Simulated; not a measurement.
# F2Y2Se2Cu2, PBE: a self-consistent calculation at fixed positions

Program: an electronic-structure code (development build), plane waves with its own PAW datasets. The cell is a known structure type with other elements put in, at an estimated volume. It was generated, and needn't be a real material.

## Input

Lengths are in Å, energies in eV and positions fractional. Keys for the starting density, mixing and convergence are left out.

```yaml
crystal:
  lattice:
    - [3.990388, 0.0, 0.0]
    - [0.0, 3.990388, 0.0]
    - [0.0, 0.0, 8.68398]
  atoms:
    - { symbol: F, position: [0.25, 0.75, 0.5] }
    - { symbol: F, position: [0.75, 0.25, 0.5] }
    - { symbol: "Y", position: [0.25, 0.25, 0.1601] }
    - { symbol: "Y", position: [0.75, 0.75, 0.8399] }
    - { symbol: Se, position: [0.25, 0.25, 0.6708] }
    - { symbol: Se, position: [0.75, 0.75, 0.3292] }
    - { symbol: Cu, position: [0.25, 0.75, 0.0], spin: 1, spin_axis: [-0.41463, -0.34527, -0.84195] }
    - { symbol: Cu, position: [0.75, 0.25, 0.0], spin: 1, spin_axis: [0.71705, 0.41303, 0.56146] }
kpoints:
  mp_grid: { grid: [5, 5, 2], shift: [0.5, 0.5, 0.5] }
magnetization:
  noncollinear: true
  spin_orbit: false
scf:
  occupations: { method: fermi_dirac }
hamiltonian:
  pseudopotentials: { kind: paw }
  xc: pbe
basis:
  ecutwfc: 420
```

## Result

- Free energy: -33498.0613 eV per cell, -4187.2577 eV per atom (its zero depends on the PAW datasets)
- Energy extrapolated to zero smearing: -33497.9614 eV per cell
- Valence electrons: 106
- k-points at the start of the run: 6
- Spin: spinor wavefunctions, with every site's spin moment under 0.01 μB

Electrons near each atom are the smooth valence density's integral over a sphere (radii in Å: F 0.96, Y 1.40, Se 1.40, Cu 1.40). The spheres may overlap, only waves up to 11 Å⁻¹ are summed, and the values aren't ionic charges.

| Atom | Electrons |
|---|---|
| F 1 | 6.60 |
| F 2 | 6.60 |
| Y 3 | 9.22 |
| Y 4 | 9.22 |
| Se 5 | 14.65 |
| Se 6 | 14.65 |
| Cu 7 | 18.94 |
| Cu 8 | 18.94 |

Long-wave Fourier components of the smooth valence density, as its integral over the cell times exp(-iG·r), in electrons:

| h k l | d, Å | Re | Im |
|---|---|---|---|
| 0 0 1 | 8.684 | 19.1 | 0.00 |
| 0 0 2 | 4.342 | 25.1 | 0.00 |
| 0 1 1 | 3.626 | 10.6 | 0.00 |
| 0 1 -1 | 3.626 | -10.6 | 0.00 |
| 1 0 1 | 3.626 | 10.6 | 0.00 |
| 1 0 -1 | 3.626 | -10.6 | 0.00 |
| 0 1 2 | 2.938 | -27.1 | 0.00 |
| 0 1 -2 | 2.938 | 27.1 | 0.00 |
| 1 0 2 | 2.938 | -27.1 | 0.00 |
| 1 0 -2 | 2.938 | 27.1 | 0.00 |
| 0 0 3 | 2.895 | 28.9 | 0.00 |
| 1 1 0 | 2.822 | 8.55 | 0.00 |
| 1 -1 0 | 2.822 | -8.55 | 0.00 |
| 1 1 1 | 2.683 | 21.7 | 0.00 |

This state isn't known to be the ground state.
